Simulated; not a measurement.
# C16Sc12Rh4, r2SCAN: a self-consistent calculation at fixed positions

Program: an electronic-structure code (development build), plane waves with its own PAW datasets. The cell is a slab in vacuum. It was generated, and needn't be a real material.

## Input

Lengths are in Å, energies in eV and positions fractional. Keys for the starting density, mixing and convergence are left out.

```yaml
crystal:
  lattice:
    - [5.626445, 0.0, 0.0]
    - [-0.683726, 6.803135, 0.0]
    - [0.0, 0.0, 26.18890556]
  atoms:
    - { symbol: C, position: [0.132733, 0.456168, 0.48079037] }
    - { symbol: C, position: [0.374648, 0.132855, 0.66917458] }
    - { symbol: C, position: [0.088419, 0.70773, 0.32456492] }
    - { symbol: C, position: [0.326165, 0.39805, 0.51087048] }
    - { symbol: C, position: [0.140685, 0.15648, 0.37294385] }
    - { symbol: C, position: [0.386403, 0.83951, 0.55721508] }
    - { symbol: C, position: [0.962855, 0.209979, 0.33782493] }
    - { symbol: C, position: [0.189342, 0.889195, 0.53295164] }
    - { symbol: Sc, position: [0.719301, 0.320007, 0.48671067] }
    - { symbol: Sc, position: [0.952232, 0.996778, 0.67543508] }
    - { symbol: Sc, position: [0.578678, 0.278147, 0.36698469] }
    - { symbol: Sc, position: [0.807215, 0.963261, 0.55662332] }
    - { symbol: Sc, position: [0.853197, 0.881377, 0.37997814] }
    - { symbol: Sc, position: [0.080378, 0.564755, 0.57003059] }
    - { symbol: Sc, position: [0.452221, 0.720787, 0.47247235] }
    - { symbol: Sc, position: [0.678916, 0.408418, 0.66042229] }
    - { symbol: C, position: [0.5759, 0.046372, 0.43877692] }
    - { symbol: C, position: [0.826852, 0.731036, 0.62046227] }
    - { symbol: C, position: [0.772718, 0.993231, 0.46465678] }
    - { symbol: C, position: [0.008, 0.668788, 0.65286443] }
    - { symbol: C, position: [0.711399, 0.556673, 0.41803676] }
    - { symbol: C, position: [0.947518, 0.246409, 0.60369262] }
    - { symbol: C, position: [0.51532, 0.613443, 0.38663269] }
    - { symbol: C, position: [0.74163, 0.288199, 0.57632177] }
    - { symbol: Rh, position: [0.96273, 0.720242, 0.47568407] }
    - { symbol: Rh, position: [0.178055, 0.397956, 0.66381808] }
    - { symbol: Rh, position: [0.353151, 0.908626, 0.37633419] }
    - { symbol: Rh, position: [0.574038, 0.567884, 0.5630379] }
    - { symbol: Sc, position: [0.187409, 0.117661, 0.46415911] }
    - { symbol: Sc, position: [0.421781, 0.795779, 0.64990155] }
    - { symbol: Sc, position: [0.107216, 0.476382, 0.39343995] }
    - { symbol: Sc, position: [0.316507, 0.168791, 0.58100538] }
kpoints:
  mp_grid: { grid: [3, 3, 1], shift: [0.5, 0.0, 0.0] }
magnetization:
  spin_polarized: false
scf:
  occupations: { method: fermi_dirac }
  lower_state_search: "off"
hamiltonian:
  pseudopotentials: { kind: paw }
  xc: r2scan
efield:
  axis: 3
  dipole_correction: true
  amplitude: 0.152
basis:
  ecutwfc: 500
```

## Result

- Free energy: -55379.8884 eV per cell, -1730.6215 eV per atom (its zero depends on the PAW datasets)
- Energy extrapolated to zero smearing: -55379.6092 eV per cell
- Valence electrons: 264
- k-points at the start of the run: 5
- Spin: not polarised

Electrons near each atom are the smooth valence density's integral over a sphere (radii in Å: C 1.06, Sc 1.40, Rh 1.40). The spheres may overlap, only waves up to 11 Å⁻¹ are summed, and the values aren't ionic charges.

| Atom | Electrons |
|---|---|
| C 1 | 4.17 |
| C 2 | 3.54 |
| C 3 | 3.25 |
| C 4 | 4.14 |
| C 5 | 4.09 |
| C 6 | 4.26 |
| C 7 | 3.83 |
| C 8 | 4.29 |
| Sc 9 | 9.80 |
| Sc 10 | 9.49 |
| Sc 11 | 9.55 |
| Sc 12 | 9.81 |
| Sc 13 | 9.69 |
| Sc 14 | 9.90 |
| Sc 15 | 9.85 |
| Sc 16 | 9.60 |
| C 17 | 4.22 |
| C 18 | 4.14 |
| C 19 | 4.22 |
| C 20 | 4.10 |
| C 21 | 4.04 |
| C 22 | 4.15 |
| C 23 | 3.96 |
| C 24 | 4.14 |
| Rh 25 | 16.59 |
| Rh 26 | 16.38 |
| Rh 27 | 16.38 |
| Rh 28 | 16.56 |
| Sc 29 | 9.78 |
| Sc 30 | 9.56 |
| Sc 31 | 9.79 |
| Sc 32 | 9.82 |

Long-wave Fourier components of the smooth valence density, as its integral over the cell times exp(-iG·r), in electrons:

| h k l | d, Å | Re | Im |
|---|---|---|---|
| 0 0 1 | 26.189 | -206 | 19.5 |
| 0 0 2 | 13.095 | 77.1 | -15.3 |
| 0 0 3 | 8.730 | 27.2 | -7.18 |
| 0 1 0 | 6.803 | -9.11 | 11.3 |
| 0 1 1 | 6.585 | 16.0 | -29.3 |
| 0 1 -1 | 6.585 | 0.40 | 2.61 |
| 0 0 4 | 6.547 | -50.0 | 20.1 |
| 0 1 2 | 6.037 | -14.5 | 38.6 |
| 0 1 -2 | 6.037 | 2.39 | -5.86 |
| 1 0 0 | 5.598 | 7.36 | -10.5 |
| 1 0 1 | 5.475 | -2.12 | 7.22 |
| 1 0 -1 | 5.475 | -4.43 | 1.87 |
| 0 1 3 | 5.366 | 6.95 | -30.0 |
| 0 1 -3 | 5.366 | 1.16 | 1.08 |

This state isn't known to be the ground state.
